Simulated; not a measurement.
# O8Br2K2, PBE: a self-consistent calculation at fixed positions

Program: an electronic-structure code (development build), plane waves with its own PAW datasets. The cell is a known structure type with other elements put in, then strained and with its atoms displaced. It was generated, and needn't be a real material.

## Input

Lengths are in Å, energies in eV and positions fractional. Keys for the starting density, mixing and convergence are left out.

```yaml
crystal:
  lattice:
    - [-0.011066, 5.719937, 0.02288]
    - [5.691222, -0.011066, 0.023504]
    - [2.809792, 2.824954, -7.355468]
  atoms:
    - { symbol: O, position: [0.673433, 0.444069, 0.119397] }
    - { symbol: O, position: [0.188877, 0.457931, 0.62759] }
    - { symbol: O, position: [0.20662, 0.41114, 0.140018] }
    - { symbol: O, position: [0.189245, 0.918864, 0.626825] }
    - { symbol: O, position: [0.095067, 0.806675, 0.374803] }
    - { symbol: O, position: [0.574924, 0.798113, 0.877721] }
    - { symbol: O, position: [0.55091, 0.813911, 0.383373] }
    - { symbol: O, position: [0.545867, 0.322807, 0.88447] }
    - { symbol: Br, position: [0.482144, 0.501115, 0.012023] }
    - { symbol: Br, position: [0.251119, 0.757132, 0.495048] }
    - { symbol: K, position: [0.998457, 0.998163, 0.004657] }
    - { symbol: K, position: [0.748556, 0.239977, 0.504095] }
kpoints:
  mp_grid: { grid: [4, 4, 3], shift: [0.5, 0.0, 0.0] }
magnetization:
  spin_polarized: false
scf:
  occupations: { method: fermi_dirac }
  lower_state_search: "off"
hamiltonian:
  pseudopotentials: { kind: paw }
  xc: pbe
basis:
  ecutwfc: 420
```

## Result

- Free energy: -13164.9318 eV per cell, -1097.0776 eV per atom (its zero depends on the PAW datasets)
- Energy extrapolated to zero smearing: -13164.9318 eV per cell
- Valence electrons: 80
- k-points at the start of the run: 24
- Spin: not polarised

Electrons near each atom are the smooth valence density's integral over a sphere (radii in Å: O 0.95, Br 1.40, K 1.40). The spheres may overlap, only waves up to 11 Å⁻¹ are summed, and the values aren't ionic charges.

| Atom | Electrons |
|---|---|
| O 1 | 5.78 |
| O 2 | 5.71 |
| O 3 | 5.84 |
| O 4 | 5.76 |
| O 5 | 5.90 |
| O 6 | 5.69 |
| O 7 | 5.74 |
| O 8 | 5.70 |
| Br 9 | 9.81 |
| Br 10 | 10.08 |
| K 11 | 7.76 |
| K 12 | 7.77 |

Long-wave Fourier components of the smooth valence density, as its integral over the cell times exp(-iG·r), in electrons:

| h k l | d, Å | Re | Im |
|---|---|---|---|
| 0 0 1 | 7.378 | -0.06 | -0.74 |
| 1 0 0 | 5.348 | -5.70 | -6.07 |
| 0 1 0 | 5.325 | -4.17 | 4.77 |
| 1 0 1 | 5.319 | -5.71 | 5.58 |
| 0 1 1 | 5.295 | -5.76 | -5.48 |
| 1 -1 0 | 4.042 | 0.92 | 0.54 |
| 1 1 1 | 4.026 | -1.43 | -0.03 |
| 1 0 -1 | 3.744 | -9.19 | 9.97 |
| 0 1 -1 | 3.737 | -9.24 | -10.8 |
| 1 0 2 | 3.715 | -10.7 | -8.18 |
| 0 1 2 | 3.706 | -9.44 | 10.2 |
| 0 0 2 | 3.689 | 18.8 | -0.92 |
| 1 1 0 | 3.552 | 19.1 | 0.76 |
| 1 -1 1 | 3.545 | 22.1 | -1.47 |

This state isn't known to be the ground state.
